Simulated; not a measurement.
# InPr2Ag4, a composed functional: a self-consistent calculation at fixed positions

Program: an electronic-structure code (development build), plane waves with its own PAW datasets. The cell is a crystal's, with a point defect. It was generated, and needn't be a real material.

## Input

Lengths are in Å, energies in eV and positions fractional. Keys for the starting density, mixing and convergence are left out.

```yaml
crystal:
  lattice:
    - [-3.653459, 0.009463, 3.607836]
    - [3.680709, 0.026269, 3.635086]
    - [0.016806, 7.210716, 0.035732]
  atoms:
    - { symbol: In, position: [0.00373, 0.989119, 0.990853] }
    - { symbol: Pr, position: [0.002036, 0.017077, 0.499899] }
    - { symbol: Pr, position: [0.499716, 0.495873, 0.001371] }
    - { symbol: Ag, position: [0.001692, 0.502476, 0.251589] }
    - { symbol: Ag, position: [0.495821, 0.003019, 0.762838] }
    - { symbol: Ag, position: [0.981487, 0.525373, 0.772379] }
    - { symbol: Ag, position: [0.491849, 0.993126, 0.251651] }
kpoints:
  mp_grid: { grid: [4, 4, 3], shift: [0.0, 0.0, 0.0] }
magnetization:
  spin_polarized: false
scf:
  occupations: { method: fermi_dirac }
  lower_state_search: "off"
hamiltonian:
  pseudopotentials: { kind: paw }
  xc:
    exchange: { pbe: { weight: 1.0, kappa: 0.617, mu: 0.1758 } }
    correlation: { pbe: { weight: 1.0, beta: 0.0885 } }
basis:
  ecutwfc: 420
```

## Result

- Free energy: -49482.8133 eV per cell, -7068.9733 eV per atom (its zero depends on the PAW datasets)
- Energy extrapolated to zero smearing: -49482.2620 eV per cell
- Valence electrons: 115
- k-points at the start of the run: 26
- Spin: not polarised

Electrons near each atom are the smooth valence density's integral over a sphere (radii in Å: In 1.40, Pr 1.40, Ag 1.40). The spheres may overlap, only waves up to 11 Å⁻¹ are summed, and the values aren't ionic charges.

| Atom | Electrons |
|---|---|
| In 1 | 11.39 |
| Pr 2 | 10.33 |
| Pr 3 | 10.37 |
| Ag 4 | 18.00 |
| Ag 5 | 18.02 |
| Ag 6 | 18.03 |
| Ag 7 | 18.00 |

Long-wave Fourier components of the smooth valence density, as its integral over the cell times exp(-iG·r), in electrons:

| h k l | d, Å | Re | Im |
|---|---|---|---|
| 0 0 1 | 7.210 | 15.1 | 0.33 |
| 0 1 0 | 5.173 | 10.6 | 2.72 |
| 1 0 0 | 5.134 | 10.4 | 0.08 |
| 0 1 1 | 4.223 | -8.63 | 2.52 |
| 1 0 1 | 4.190 | -7.82 | 0.48 |
| 0 1 -1 | 4.183 | -6.02 | 0.68 |
| 1 0 -1 | 4.175 | -3.21 | -0.30 |
| 1 -1 0 | 3.667 | -33.7 | -5.04 |
| 1 1 0 | 3.621 | -34.0 | -0.73 |
| 0 0 2 | 3.605 | -33.3 | 7.70 |
| 1 -1 -1 | 3.275 | 1.29 | -3.14 |
| 1 -1 1 | 3.263 | 9.45 | -0.93 |
| 1 1 1 | 3.249 | 3.90 | 1.89 |
| 1 1 -1 | 3.223 | 6.65 | 0.81 |

This state isn't known to be the ground state.
